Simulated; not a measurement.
# Al6Y6Pd2In4, PBE: a self-consistent calculation at fixed positions

Program: an electronic-structure code (development build), plane waves with its own PAW datasets. The cell is a crystal's, with a point defect. It was generated, and needn't be a real material.

## Input

Lengths are in Å, energies in eV and positions fractional. Keys for the starting density, mixing and convergence are left out.

```yaml
crystal:
  lattice:
    - [7.358071, -0.085685, 0.004047]
    - [-0.085685, 7.224619, -0.083125]
    - [0.004841, -0.099454, 8.540024]
  atoms:
    - { symbol: Al, position: [0.232551, 0.001257, 0.248044] }
    - { symbol: Al, position: [0.226422, 0.008503, 0.752449] }
    - { symbol: Al, position: [0.769448, 0.773434, 0.246623] }
    - { symbol: Al, position: [0.768569, 0.776047, 0.749251] }
    - { symbol: Al, position: [0.999425, 0.225839, 0.247466] }
    - { symbol: Al, position: [0.994906, 0.2253, 0.75085] }
    - { symbol: "Y", position: [0.59348, 0.002412, 0.002957] }
    - { symbol: "Y", position: [0.594748, 0.997624, 0.495437] }
    - { symbol: "Y", position: [0.406537, 0.397662, 0.998706] }
    - { symbol: "Y", position: [0.406964, 0.405013, 0.496812] }
    - { symbol: "Y", position: [0.996751, 0.59332, 0.003762] }
    - { symbol: "Y", position: [0.000566, 0.601112, 0.500671] }
    - { symbol: Pd, position: [0.333676, 0.666166, 0.245226] }
    - { symbol: In, position: [0.33276, 0.668139, 0.74841] }
    - { symbol: In, position: [0.670275, 0.339069, 0.250661] }
    - { symbol: In, position: [0.67023, 0.333515, 0.75152] }
    - { symbol: Pd, position: [0.999975, 0.998813, 0.002162] }
    - { symbol: In, position: [0.999122, 0.999455, 0.492008] }
kpoints:
  mp_grid: { grid: [3, 3, 2], shift: [0.0, 0.5, 0.5] }
magnetization:
  spin_polarized: false
scf:
  occupations: { method: fermi_dirac, width: 0.0138 }
  lower_state_search: "off"
hamiltonian:
  pseudopotentials: { kind: paw }
  xc: pbe
basis:
  ecutwfc: 420
```

## Result

- Free energy: -62654.5503 eV per cell, -3480.8083 eV per atom (its zero depends on the PAW datasets)
- Energy extrapolated to zero smearing: -62654.5458 eV per cell
- Valence electrons: 172
- k-points at the start of the run: 9
- Spin: not polarised

Electrons near each atom are the smooth valence density's integral over a sphere (radii in Å: Al 1.40, Y 1.40, Pd 1.40, In 1.40). The spheres may overlap, only waves up to 11 Å⁻¹ are summed, and the values aren't ionic charges.

| Atom | Electrons |
|---|---|
| Al 1 | 2.09 |
| Al 2 | 2.11 |
| Al 3 | 1.94 |
| Al 4 | 1.92 |
| Al 5 | 2.15 |
| Al 6 | 2.16 |
| Y 7 | 8.84 |
| Y 8 | 8.86 |
| Y 9 | 8.93 |
| Y 10 | 8.93 |
| Y 11 | 8.80 |
| Y 12 | 8.84 |
| Pd 13 | 17.19 |
| In 14 | 11.61 |
| In 15 | 11.63 |
| In 16 | 11.64 |
| Pd 17 | 17.27 |
| In 18 | 11.71 |

Long-wave Fourier components of the smooth valence density, as its integral over the cell times exp(-iG·r), in electrons:

| h k l | d, Å | Re | Im |
|---|---|---|---|
| 0 0 1 | 8.538 | 5.63 | -6.60 |
| 1 0 0 | 7.356 | -3.82 | -3.55 |
| 0 1 0 | 7.222 | -3.71 | 4.51 |
| 0 1 -1 | 5.578 | 0.26 | -2.59 |
| 1 0 1 | 5.575 | 0.61 | 1.86 |
| 1 0 -1 | 5.571 | 8.82 | -2.26 |
| 0 1 1 | 5.452 | 9.25 | 1.42 |
| 1 -1 0 | 5.215 | -3.63 | 3.33 |
| 1 1 0 | 5.094 | 49.5 | 26.9 |
| 1 -1 1 | 4.485 | 8.47 | 1.35 |
| 1 -1 -1 | 4.417 | 0.23 | -1.91 |
| 1 1 -1 | 4.405 | 4.57 | 4.76 |
| 1 1 1 | 4.345 | 4.71 | -5.22 |
| 0 0 2 | 4.269 | 15.6 | -0.17 |

This state isn't known to be the ground state.
